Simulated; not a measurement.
# GaMn3N, PBE: a self-consistent calculation at fixed positions

Program: an electronic-structure code (development build), plane waves with its own PAW datasets. The cell is disordered. It was generated, and needn't be a real material.

## Input

Lengths are in Å, energies in eV and positions fractional. Keys for the starting density, mixing and convergence are left out.

```yaml
crystal:
  lattice:
    - [3.991641, -0.698873, 0.019057]
    - [-0.468247, 3.605165, -0.281176]
    - [-0.073304, 0.237202, 4.334626]
  atoms:
    - { symbol: Ga, position: [0.407431, 0.338676, 0.677175] }
    - { symbol: Mn, position: [0.962906, 0.42827, 0.092146] }
    - { symbol: Mn, position: [0.986944, 0.737011, 0.60023] }
    - { symbol: Mn, position: [0.552309, 0.811789, 0.076974] }
    - { symbol: "N", position: [0.766792, 0.155676, 0.48996] }
kpoints:
  mp_grid: { grid: [5, 5, 4], shift: [0.0, 0.5, 0.0] }
magnetization:
  spin_polarized: false
scf:
  occupations: { method: fermi_dirac, width: 0.0652 }
  lower_state_search: "off"
hamiltonian:
  pseudopotentials: { kind: paw }
  xc: pbe
basis:
  ecutwfc: 420
```

## Result

- Free energy: -15860.3451 eV per cell, -3172.0690 eV per atom (its zero depends on the PAW datasets)
- Energy extrapolated to zero smearing: -15860.2912 eV per cell
- Valence electrons: 63
- k-points at the start of the run: 51
- Spin: not polarised

Electrons near each atom are the smooth valence density's integral over a sphere (radii in Å: Ga 1.40, Mn 1.40, N 1.02). The spheres may overlap, only waves up to 11 Å⁻¹ are summed, and the values aren't ionic charges.

| Atom | Electrons |
|---|---|
| Ga 1 | 12.64 |
| Mn 2 | 14.88 |
| Mn 3 | 14.99 |
| Mn 4 | 14.68 |
| N 5 | 4.82 |

Long-wave Fourier components of the smooth valence density, as the integral over the cell of the density times exp(-iG·r), in electrons:

| h k l | d, Å | Re | Im |
|---|---|---|---|
| 0 0 1 | 4.339 | 2.58 | 4.12 |
| 1 0 0 | 3.868 | 3.99 | 5.80 |
| 0 1 0 | 3.480 | -9.96 | 5.55 |
| 1 -1 0 | 3.084 | -5.17 | 0.52 |
| 1 0 -1 | 2.929 | -12.5 | 4.86 |
| 1 0 1 | 2.847 | 1.42 | 1.46 |
| 0 1 -1 | 2.753 | -5.74 | 3.92 |
| 0 1 1 | 2.678 | -0.67 | 0.79 |
| 1 -1 1 | 2.516 | 4.86 | 28.9 |
| 1 -1 -1 | 2.511 | -23.0 | 4.91 |
| 1 1 0 | 2.272 | -11.4 | 5.47 |
| 0 0 2 | 2.170 | 8.13 | -27.4 |
| 1 1 -1 | 2.043 | 5.84 | -23.7 |
| 1 1 1 | 1.984 | -25.3 | -14.3 |

This state isn't known to be the ground state. Spin polarisation was switched off, and a magnetic state may lie much lower.
